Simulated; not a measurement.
# MoO3Sr, r2SCAN +U with spin-orbit coupling: a self-consistent calculation at fixed positions

Program: an electronic-structure code (development build), plane waves with its own PAW datasets. The cell is a known structure type with other elements put in, at an estimated volume, with no exact symmetry. It was generated, and needn't be a real material.

## Input

Lengths are in Å, energies in eV and positions fractional. Keys for the starting density, mixing and convergence are left out.

```yaml
crystal:
  lattice:
    - [4.05206782, 0.0, 0.0]
    - [0.0, 4.05206782, 0.0]
    - [0.0, 0.0, 4.05206782]
  atoms:
    - { symbol: Mo, position: [0.998808067, 0.993973049, 0.002265831] }
    - { symbol: O, position: [0.513260855, 0.969846105, 0.960601411] }
    - { symbol: O, position: [0.98306159, 0.470003387, 0.985404287] }
    - { symbol: O, position: [0.989504479, 0.989633104, 0.517580537] }
    - { symbol: Sr, position: [0.505211407, 0.505401874, 0.51290965] }
kpoints:
  mp_grid: { grid: [5, 5, 5], shift: [0.0, 0.0, 0.0] }
magnetization:
  noncollinear: true
  spin_orbit: true
scf:
  occupations: { method: fermi_dirac, width: 0.0727 }
hamiltonian:
  pseudopotentials: { kind: paw_fr }
  xc: r2scan
  hubbard:
    projectors: all-electron-ortho-atomic
    sites: [{ species: Mo, l: d, u_eff: 3.35 }]
basis:
  ecutwfc: 500
```

## Result

- Free energy: -10219.2262 eV per cell, -2043.8452 eV per atom (its zero depends on the PAW datasets)
- Energy extrapolated to zero smearing: -10219.2149 eV per cell
- Valence electrons: 42
- k-points at the start of the run: 63
- Spin: spinor wavefunctions, with every site's spin moment under 0.01 μB

Electrons near each atom are the smooth valence density's integral over a sphere (radii in Å: Mo 1.40, O 0.95, Sr 1.40). The spheres may overlap, only waves up to 11 Å⁻¹ are summed, and the values aren't ionic charges.

| Atom | Electrons |
|---|---|
| Mo 1 | 13.14 |
| O 2 | 5.75 |
| O 3 | 5.76 |
| O 4 | 5.75 |
| Sr 5 | 7.99 |

Eigenvalues of the Hubbard occupation matrices (spin and orbital together):

- Mo 1 4d: 0.32 0.32 0.32 0.32 0.43 0.43 0.57 0.57 0.59 0.59

Long-wave Fourier components of the smooth valence density, as the integral over the cell of the density times exp(-iG·r), in electrons:

| h k l | d, Å | Re | Im |
|---|---|---|---|
| 0 0 1 | 4.052 | 8.57 | 2.71 |
| 0 1 0 | 4.052 | 8.70 | 0.93 |
| 1 0 0 | 4.052 | 8.68 | 1.61 |
| 0 1 1 | 2.865 | 6.94 | 0.50 |
| 0 1 -1 | 2.865 | 7.25 | -0.87 |
| 1 0 1 | 2.865 | 7.14 | -0.21 |
| 1 0 -1 | 2.865 | 7.48 | 1.10 |
| 1 1 0 | 2.865 | 7.35 | -1.15 |
| 1 -1 0 | 2.865 | 7.36 | 1.35 |
| 1 1 1 | 2.340 | -8.10 | -2.09 |
| 1 1 -1 | 2.340 | -8.44 | -0.83 |
| 1 -1 1 | 2.340 | -8.62 | 0.49 |
| 1 -1 -1 | 2.340 | -8.07 | 1.72 |
| 0 0 2 | 2.026 | 15.5 | 0.84 |

A later search on this cell and these settings reached a lower state, so the state above isn't the ground state.
